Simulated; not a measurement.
# La3Mg3Tl3, PBE: a self-consistent calculation at fixed positions

Program: an electronic-structure code (development build), plane waves with its own PAW datasets. The cell is strained, with displaced atoms. It was generated, and needn't be a real material.

## Input

Lengths are in Å, energies in eV and positions fractional. Keys for the starting density, mixing and convergence are left out.

```yaml
crystal:
  lattice:
    - [7.912787, -0.156756, 0.097855]
    - [-4.092148, 7.004579, -0.275746]
    - [0.059848, -0.160182, 4.759723]
  atoms:
    - { symbol: La, position: [0.403501, 0.979518, 0.035503] }
    - { symbol: La, position: [0.581783, 0.578523, 0.980507] }
    - { symbol: La, position: [0.992068, 0.410394, 0.025319] }
    - { symbol: Mg, position: [0.735152, 0.976584, 0.501] }
    - { symbol: Mg, position: [0.285875, 0.299661, 0.523153] }
    - { symbol: Mg, position: [0.977703, 0.726177, 0.455953] }
    - { symbol: Tl, position: [0.993515, 0.005031, 0.986973] }
    - { symbol: Tl, position: [0.63613, 0.284547, 0.514397] }
    - { symbol: Tl, position: [0.339329, 0.668162, 0.452191] }
kpoints:
  mp_grid: { grid: [3, 3, 4], shift: [0.0, 0.0, 0.5] }
magnetization:
  spin_polarized: false
scf:
  occupations: { method: fermi_dirac }
  lower_state_search: "off"
hamiltonian:
  pseudopotentials: { kind: paw }
  xc: pbe
basis:
  ecutwfc: 420
```

## Result

- Free energy: -58856.5325 eV per cell, -6539.6147 eV per atom (its zero depends on the PAW datasets)
- Energy extrapolated to zero smearing: -58856.4637 eV per cell
- Valence electrons: 102
- k-points at the start of the run: 18
- Spin: not polarised

Electrons near each atom are the smooth valence density's integral over a sphere (radii in Å: La 1.40, Mg 1.40, Tl 1.40). The spheres may overlap, only waves up to 11 Å⁻¹ are summed, and the values aren't ionic charges.

| Atom | Electrons |
|---|---|
| La 1 | 8.19 |
| La 2 | 8.20 |
| La 3 | 8.19 |
| Mg 4 | 8.91 |
| Mg 5 | 8.93 |
| Mg 6 | 8.84 |
| Tl 7 | 11.38 |
| Tl 8 | 11.48 |
| Tl 9 | 11.52 |

Long-wave Fourier components of the smooth valence density, as its integral over the cell times exp(-iG·r), in electrons:

| h k l | d, Å | Re | Im |
|---|---|---|---|
| 1 -1 0 | 6.979 | 1.94 | 2.58 |
| 0 1 0 | 6.911 | 1.69 | 0.71 |
| 1 0 0 | 6.753 | -2.13 | 0.65 |
| 0 0 1 | 4.751 | -13.7 | -4.10 |
| 1 -2 0 | 4.048 | 8.84 | 3.48 |
| 0 1 -1 | 4.041 | 0.68 | -0.59 |
| 1 -1 1 | 4.029 | 6.31 | 4.87 |
| 2 -1 0 | 3.953 | 11.2 | -4.19 |
| 1 1 0 | 3.916 | 8.62 | 11.1 |
| 1 0 -1 | 3.909 | 12.6 | 0.73 |
| 1 0 1 | 3.863 | 7.51 | -1.87 |
| 1 -1 -1 | 3.833 | 5.08 | -5.83 |
| 0 1 1 | 3.800 | 11.7 | 0.82 |
| 2 -2 0 | 3.489 | 3.97 | 4.02 |

This state isn't known to be the ground state.
